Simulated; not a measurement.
# Nb6In, PBE: a self-consistent calculation at fixed positions

Program: an electronic-structure code (development build), plane waves with its own PAW datasets. The cell is a crystal's, with a point defect. It was generated, and needn't be a real material.

## Input

Lengths are in Å, energies in eV and positions fractional. Keys for the starting density, mixing and convergence are left out.

```yaml
crystal:
  lattice:
    - [5.135857, 0.009683, 0.100989]
    - [0.009683, 5.055545, 0.025968]
    - [0.100989, 0.025968, 5.172325]
  atoms:
    - { symbol: Nb, position: [0.264542, 0.010703, 0.497139] }
    - { symbol: Nb, position: [0.497994, 0.75513, 0.01345] }
    - { symbol: Nb, position: [0.750149, 0.009285, 0.510113] }
    - { symbol: Nb, position: [0.50092, 0.268014, 0.994379] }
    - { symbol: Nb, position: [0.020909, 0.495756, 0.745587] }
    - { symbol: Nb, position: [0.016157, 0.505527, 0.225348] }
    - { symbol: In, position: [0.989466, 0.992967, 0.986716] }
kpoints:
  mp_grid: { grid: [4, 4, 4], shift: [0.0, 0.0, 0.5] }
magnetization:
  spin_polarized: false
scf:
  occupations: { method: fermi_dirac, width: 0.0168 }
  lower_state_search: "off"
hamiltonian:
  pseudopotentials: { kind: paw }
  xc: pbe
basis:
  ecutwfc: 420
```

## Result

- Free energy: -32907.6032 eV per cell, -4701.0862 eV per atom (its zero depends on the PAW datasets)
- Energy extrapolated to zero smearing: -32907.5981 eV per cell
- Valence electrons: 91
- k-points at the start of the run: 32
- Spin: not polarised

Electrons near each atom are the smooth valence density's integral over a sphere (radii in Å: Nb 1.40, In 1.40). The spheres may overlap, only waves up to 11 Å⁻¹ are summed, and the values aren't ionic charges.

| Atom | Electrons |
|---|---|
| Nb 1 | 11.53 |
| Nb 2 | 11.60 |
| Nb 3 | 11.52 |
| Nb 4 | 11.59 |
| Nb 5 | 11.56 |
| Nb 6 | 11.58 |
| In 7 | 12.07 |

Long-wave Fourier components of the smooth valence density, as its integral over the cell times exp(-iG·r), in electrons:

| h k l | d, Å | Re | Im |
|---|---|---|---|
| 0 0 1 | 5.169 | 11.8 | 0.97 |
| 1 0 0 | 5.133 | 9.40 | -1.72 |
| 0 1 0 | 5.055 | 9.55 | -0.67 |
| 1 0 1 | 3.716 | -6.41 | 1.64 |
| 0 1 1 | 3.632 | -7.81 | 2.46 |
| 1 1 0 | 3.608 | -7.45 | 2.96 |
| 0 1 -1 | 3.596 | -10.7 | 0.53 |
| 1 -1 0 | 3.595 | -7.52 | 2.05 |
| 1 0 -1 | 3.573 | -5.17 | -0.81 |
| 1 1 1 | 3.008 | 6.64 | 1.51 |
| 1 -1 1 | 2.980 | 7.06 | 0.91 |
| 1 -1 -1 | 2.924 | 7.67 | -0.39 |
| 1 1 -1 | 2.912 | 8.76 | 0.29 |
| 0 0 2 | 2.585 | 18.0 | -2.00 |

This state isn't known to be the ground state.
